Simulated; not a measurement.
# O2H2Ca, a composed functional: a self-consistent calculation at fixed positions

Program: an electronic-structure code (development build), plane waves with its own PAW datasets. The cell matches entry 1001769 of the Crystallography Open Database, at 1.040 times its volume per atom.

## Input

Lengths are in Å, energies in eV and positions fractional. Keys for the starting density, mixing and convergence are left out.

```yaml
crystal:
  lattice:
    - [3.635711, 0.0, 0.0]
    - [-1.817855, 3.148623, 0.0]
    - [0.0, 0.0, 4.974916]
  atoms:
    - { symbol: O, position: [0.3333, 0.6667, 0.7659] }
    - { symbol: O, position: [0.6667, 0.3333, 0.2341] }
    - { symbol: H, position: [0.3333, 0.6667, 0.5715] }
    - { symbol: H, position: [0.6667, 0.3333, 0.4285] }
    - { symbol: Ca, position: [0.0, 0.0, 0.0] }
kpoints:
  mp_grid: { grid: [4, 4, 2], shift: [0, 0, 0] }
magnetization:
  spin_polarized: false
scf:
  occupations: { method: fermi_dirac }
hamiltonian:
  pseudopotentials: { kind: paw }
  xc:
    exchange: pbe
    correlation: pbe
    exx: [{ coeff: 0.245, omega: 0.971 }, { coeff: 0.126 }]
basis:
  ecutwfc: 420
```

## Result

The hybrid ran on the mesh above. Its free energy and density were then corrected to a 6×6×4 mesh, by adding the change that a PBE run showed between the two meshes.

- Free energy: -2988.3172 eV per cell, -597.6634 eV per atom (its zero depends on the PAW datasets)
- Valence electrons: 24
- k-points at the start of the run: 14
- Spin: not polarised

Electrons near each atom are the smooth valence density's integral over a sphere (radii in Å: O 0.95, H 0.66, Ca 1.40). The spheres may overlap, only waves up to 11 Å⁻¹ are summed, and the values aren't ionic charges.

| Atom | Electrons |
|---|---|
| O 1 | 5.87 |
| O 2 | 5.87 |
| H 3 | 1.06 |
| H 4 | 1.06 |
| Ca 5 | 8.50 |

Long-wave Fourier components of the smooth valence density, as its integral over the cell times exp(-iG·r), in electrons:

| h k l | d, Å | Re | Im |
|---|---|---|---|
| 0 0 1 | 4.975 | 7.50 | 0.00 |
| 1 0 0 | 3.149 | 0.60 | 0.00 |
| 0 1 0 | 3.149 | 0.60 | 0.00 |
| 1 -1 0 | 3.149 | 0.59 | 0.00 |
| 0 1 1 | 2.660 | -2.52 | 0.00 |
| 0 1 -1 | 2.660 | 12.7 | 0.00 |
| 1 0 1 | 2.660 | 12.7 | 0.00 |
| 1 0 -1 | 2.660 | -2.52 | 0.00 |
| 1 -1 1 | 2.660 | -2.52 | 0.00 |
| 1 -1 -1 | 2.660 | 12.7 | 0.00 |
| 0 0 2 | 2.487 | -2.64 | 0.00 |
| 0 1 2 | 1.952 | 5.63 | 0.00 |
| 0 1 -2 | 1.952 | 6.78 | 0.00 |
| 1 0 2 | 1.952 | 6.78 | 0.00 |

This state isn't known to be the ground state.
